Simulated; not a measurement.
# Ag2Cl2Cu, a composed functional: a self-consistent calculation at fixed positions

Program: an electronic-structure code (development build), plane waves with its own PAW datasets. The cell is a known structure type with other elements put in, at an estimated volume. It was generated, and needn't be a real material.

## Input

Lengths are in Å, energies in eV and positions fractional. Keys for the starting density, mixing and convergence are left out.

```yaml
crystal:
  lattice:
    - [3.42976398, 0.0, 0.0]
    - [-1.71488148, 2.97026556, 0.0]
    - [-1.71488148, 0.99008818, 9.44914064]
  atoms:
    - { symbol: Ag, position: [0.2137, 0.7863, 0.6411] }
    - { symbol: Ag, position: [0.7863, 0.2137, 0.3589] }
    - { symbol: Cl, position: [0.3762, 0.6238, 0.1286] }
    - { symbol: Cl, position: [0.6238, 0.3762, 0.8714] }
    - { symbol: Cu, position: [0.0, 0.0, 0.0], spin: 1.0 }
kpoints:
  mp_grid: { grid: [4, 4, 1], shift: [0, 0, 0] }
magnetization:
  spin_polarized: true
scf:
  occupations: { method: fermi_dirac, width: 0.1337 }
hamiltonian:
  pseudopotentials: { kind: paw }
  xc: { preset: r2scan0, exx: 0.253 }
basis:
  ecutwfc: 500
```

## Result

The hybrid ran on the mesh above. Its free energy and density were then corrected to a 6×6×2 mesh, by adding the change that an r2SCAN run showed between the two meshes.

- Free energy: -24003.5773 eV per cell, -4800.7155 eV per atom (its zero depends on the PAW datasets)
- Valence electrons: 71
- k-points at the start of the run: 7
- Spin: collinear
- Total spin moment of the cell: about -0.1 μB

Electrons near each atom are the smooth valence density's integral over a sphere (radii in Å: Ag 1.40, Cl 1.28, Cu 1.40). The spheres may overlap, only waves up to 11 Å⁻¹ are summed, and the values aren't ionic charges. The spin moments are the program's own, from other spheres that don't overlap.

| Atom | Electrons | Spin moment, μB |
|---|---|---|
| Ag 1 | 17.77 | -0.02 |
| Ag 2 | 17.77 | -0.02 |
| Cl 3 | 6.39 | 0.00 |
| Cl 4 | 6.39 | 0.00 |
| Cu 5 | 18.88 | 0.00 |

Long-wave Fourier components of the smooth valence density, as its integral over the cell times exp(-iG·r), in electrons:

| h k l | d, Å | Re | Im |
|---|---|---|---|
| 0 0 1 | 9.449 | 4.56 | 0.00 |
| 0 0 2 | 4.725 | 10.1 | 0.00 |
| 0 0 3 | 3.150 | 32.3 | 0.00 |
| 0 1 0 | 2.954 | 15.3 | 0.00 |
| 1 0 0 | 2.954 | 15.3 | 0.00 |
| 1 -1 -1 | 2.954 | 15.3 | 0.00 |
| 0 1 1 | 2.907 | -7.64 | 0.00 |
| 1 0 -1 | 2.907 | -7.64 | 0.00 |
| 1 -1 0 | 2.907 | -7.65 | 0.00 |
| 0 1 -1 | 2.739 | 22.4 | 0.00 |
| 1 0 1 | 2.739 | 22.4 | 0.00 |
| 1 -1 -2 | 2.739 | 22.4 | 0.00 |
| 0 1 2 | 2.631 | 38.8 | 0.00 |
| 1 0 -2 | 2.631 | 38.8 | 0.00 |

This state isn't known to be the ground state.
